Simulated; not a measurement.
# Si2Pb4, PBE: a self-consistent calculation at fixed positions

Program: an electronic-structure code (development build), plane waves with its own PAW datasets. The cell is a known structure type with other elements put in, at an estimated volume. It was generated, and needn't be a real material.

## Input

Lengths are in Å, energies in eV and positions fractional. Keys for the starting density, mixing and convergence are left out.

```yaml
crystal:
  lattice:
    - [0.0, 5.742681, 0.0]
    - [7.082303, -2.871341, 0.0]
    - [3.066501, 0.0, -6.546272]
  atoms:
    - { symbol: Si, position: [0.818, 0.636, 0.631] }
    - { symbol: Si, position: [0.182, 0.364, 0.369] }
    - { symbol: Pb, position: [0.145, 0.29, 0.895] }
    - { symbol: Pb, position: [0.855, 0.71, 0.105] }
    - { symbol: Pb, position: [0.524, 0.048, 0.743] }
    - { symbol: Pb, position: [0.476, 0.952, 0.257] }
kpoints:
  mp_grid: { grid: [4, 3, 3], shift: [0.5, 0.0, 0.5] }
magnetization:
  spin_polarized: false
scf:
  occupations: { method: fermi_dirac }
  lower_state_search: "off"
hamiltonian:
  pseudopotentials: { kind: paw }
  xc: pbe
basis:
  ecutwfc: 420
```

## Result

- Free energy: -48891.0834 eV per cell, -8148.5139 eV per atom (its zero depends on the PAW datasets)
- Energy extrapolated to zero smearing: -48890.9849 eV per cell
- Valence electrons: 64
- k-points at the start of the run: 18
- Spin: not polarised

Electrons near each atom are the smooth valence density's integral over a sphere (radii in Å: Si 1.40, Pb 1.40). The spheres may overlap, only waves up to 11 Å⁻¹ are summed, and the values aren't ionic charges.

| Atom | Electrons |
|---|---|
| Si 1 | 2.55 |
| Si 2 | 2.55 |
| Pb 3 | 11.81 |
| Pb 4 | 11.81 |
| Pb 5 | 11.81 |
| Pb 6 | 11.81 |

Long-wave Fourier components of the smooth valence density, as its integral over the cell times exp(-iG·r), in electrons:

| h k l | d, Å | Re | Im |
|---|---|---|---|
| 0 0 1 | 6.546 | 13.7 | 0.00 |
| 0 1 0 | 6.413 | 12.8 | 0.00 |
| 0 1 1 | 6.037 | 14.6 | 0.00 |
| 1 0 0 | 5.241 | -6.10 | 0.00 |
| 1 -1 0 | 5.241 | -6.11 | 0.00 |
| 1 -1 -1 | 4.489 | 13.4 | 0.00 |
| 1 0 1 | 4.489 | 13.4 | 0.00 |
| 0 1 -1 | 3.839 | -17.4 | 0.00 |
| 1 0 -1 | 3.784 | 4.79 | 0.00 |
| 1 -1 1 | 3.784 | 4.79 | 0.00 |
| 0 1 2 | 3.598 | 0.61 | 0.00 |
| 1 1 1 | 3.579 | -12.8 | 0.00 |
| 1 -2 -1 | 3.579 | -12.8 | 0.00 |
| 0 2 1 | 3.532 | -5.53 | 0.00 |

This state isn't known to be the ground state.
